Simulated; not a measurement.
# SnHfPd, PBE with spin-orbit coupling: a self-consistent calculation at fixed positions

Program: an electronic-structure code (development build), plane waves with its own PAW datasets. The cell is strained, with displaced atoms. It was generated, and needn't be a real material.

## Input

Lengths are in Å, energies in eV and positions fractional. Keys for the starting density, mixing and convergence are left out.

```yaml
crystal:
  lattice:
    - [9.0e-05, 3.114596, 3.111308]
    - [3.117447, 0.000143, 3.111255]
    - [3.11882, 3.115915, -0.00123]
  atoms:
    - { symbol: Sn, position: [0.491329, 0.495961, 0.509804] }
    - { symbol: Hf, position: [0.992626, 0.019946, 0.994641] }
    - { symbol: Pd, position: [0.255677, 0.251627, 0.258213] }
kpoints:
  mp_grid: { grid: [5, 5, 5], shift: [0.0, 0.0, 0.0] }
magnetization:
  noncollinear: true
  spin_orbit: true
scf:
  occupations: { method: gaussian, width: 0.0359 }
hamiltonian:
  pseudopotentials: { kind: paw_fr }
  xc: pbe
basis:
  ecutwfc: 420
```

## Result

- Free energy: -28743.1969 eV per cell, -9581.0656 eV per atom (its zero depends on the PAW datasets)
- Energy extrapolated to zero smearing: -28743.1969 eV per cell
- Valence electrons: 58
- k-points at the start of the run: 63
- Spin: spinor wavefunctions, with every site's spin moment under 0.01 μB

Electrons near each atom are the smooth valence density's integral over a sphere (radii in Å: Sn 1.40, Hf 1.40, Pd 1.40). The spheres may overlap, only waves up to 11 Å⁻¹ are summed, and the values aren't ionic charges.

| Atom | Electrons |
|---|---|
| Sn 1 | 12.54 |
| Hf 2 | 24.01 |
| Pd 3 | 17.73 |

Long-wave Fourier components of the smooth valence density, as the integral over the cell of the density times exp(-iG·r), in electrons:

| h k l | d, Å | Re | Im |
|---|---|---|---|
| 0 0 1 | 3.599 | 9.18 | -12.0 |
| 1 1 1 | 3.597 | 11.1 | 12.1 |
| 1 0 0 | 3.596 | 9.37 | -12.8 |
| 0 1 0 | 3.596 | 9.59 | -15.9 |
| 0 1 1 | 3.118 | 14.2 | -1.19 |
| 1 0 1 | 3.115 | 14.2 | 2.41 |
| 1 1 0 | 3.112 | 14.1 | -0.18 |
| 1 1 2 | 2.204 | 27.7 | -1.66 |
| 1 -1 0 | 2.203 | 27.5 | 2.26 |
| 1 0 -1 | 2.203 | 27.7 | 0.98 |
| 1 2 1 | 2.202 | 27.5 | -2.94 |
| 0 1 -1 | 2.202 | 27.5 | -1.28 |
| 2 1 1 | 2.201 | 27.6 | -0.68 |
| 0 1 2 | 1.880 | 7.24 | 6.33 |

This state isn't known to be the ground state.
